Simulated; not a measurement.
# O4Au2Rb2Na3Sm, a composed functional: a self-consistent calculation at fixed positions

Program: an electronic-structure code (development build), plane waves with its own PAW datasets. The cell is a crystal's, with a point defect. It was generated, and needn't be a real material.

## Input

Lengths are in Å, energies in eV and positions fractional. Keys for the starting density, mixing and convergence are left out.

```yaml
crystal:
  lattice:
    - [9.943015, -0.07821, 0.048156]
    - [-0.04404, 5.702409, -0.049824]
    - [0.019822, -0.036421, 4.187814]
  atoms:
    - { symbol: O, position: [0.656717, 0.264693, 0.527212] }
    - { symbol: O, position: [0.339538, 0.75596, 0.49704] }
    - { symbol: O, position: [0.157078, 0.240455, 0.986893] }
    - { symbol: O, position: [0.848128, 0.773658, 0.992791] }
    - { symbol: Au, position: [0.49889, 0.500208, 0.51277] }
    - { symbol: Au, position: [0.998748, 0.998985, 0.002773] }
    - { symbol: Rb, position: [0.498888, 0.991824, 0.008416] }
    - { symbol: Rb, position: [0.003047, 0.519637, 0.489425] }
    - { symbol: Na, position: [0.721656, 0.432842, 0.00117] }
    - { symbol: Sm, position: [0.287221, 0.577433, 0.996009] }
    - { symbol: Na, position: [0.231405, 0.084179, 0.494686] }
    - { symbol: Na, position: [0.764613, 0.903441, 0.525352] }
kpoints:
  mp_grid: { grid: [2, 3, 4], shift: [0.5, 0.5, 0.5] }
magnetization:
  spin_polarized: false
scf:
  occupations: { method: fermi_dirac }
  lower_state_search: "off"
hamiltonian:
  pseudopotentials: { kind: paw }
  xc:
    exchange: { pbe: { weight: 1.0, kappa: 1.107, mu: 0.24 } }
    correlation: pbesol
basis:
  ecutwfc: 420
```

## Result

- Free energy: -48041.7898 eV per cell, -4003.4825 eV per atom (its zero depends on the PAW datasets)
- Energy extrapolated to zero smearing: -48041.4563 eV per cell
- Valence electrons: 123
- k-points at the start of the run: 12
- Spin: not polarised

Electrons near each atom are the smooth valence density's integral over a sphere (radii in Å: O 0.95, Au 1.40, Rb 1.40, Na 1.40, Sm 1.40). The spheres may overlap, only waves up to 11 Å⁻¹ are summed, and the values aren't ionic charges.

| Atom | Electrons |
|---|---|
| O 1 | 5.56 |
| O 2 | 5.64 |
| O 3 | 5.62 |
| O 4 | 5.64 |
| Au 5 | 17.94 |
| Au 6 | 18.03 |
| Rb 7 | 7.52 |
| Rb 8 | 7.50 |
| Na 9 | 8.39 |
| Sm 10 | 13.85 |
| Na 11 | 8.45 |
| Na 12 | 8.37 |

Long-wave Fourier components of the smooth valence density, as its integral over the cell times exp(-iG·r), in electrons:

| h k l | d, Å | Re | Im |
|---|---|---|---|
| 1 0 0 | 9.942 | -2.97 | -6.31 |
| 0 1 0 | 5.701 | -4.46 | 4.59 |
| 1 -1 0 | 4.979 | 24.0 | 3.37 |
| 2 0 0 | 4.971 | 2.35 | 2.79 |
| 1 1 0 | 4.913 | 25.2 | 3.38 |
| 0 0 1 | 4.187 | 4.06 | 2.88 |
| 1 0 1 | 3.872 | 21.5 | -4.35 |
| 1 0 -1 | 3.846 | 24.9 | -1.34 |
| 2 -1 0 | 3.776 | 25.9 | -0.03 |
| 2 1 0 | 3.718 | -21.3 | -1.89 |
| 0 1 -1 | 3.403 | 9.51 | 1.67 |
| 0 1 1 | 3.347 | 9.78 | 0.26 |
| 3 0 0 | 3.314 | 5.52 | 1.51 |
| 1 -1 1 | 3.236 | 2.83 | 5.88 |

This state isn't known to be the ground state.
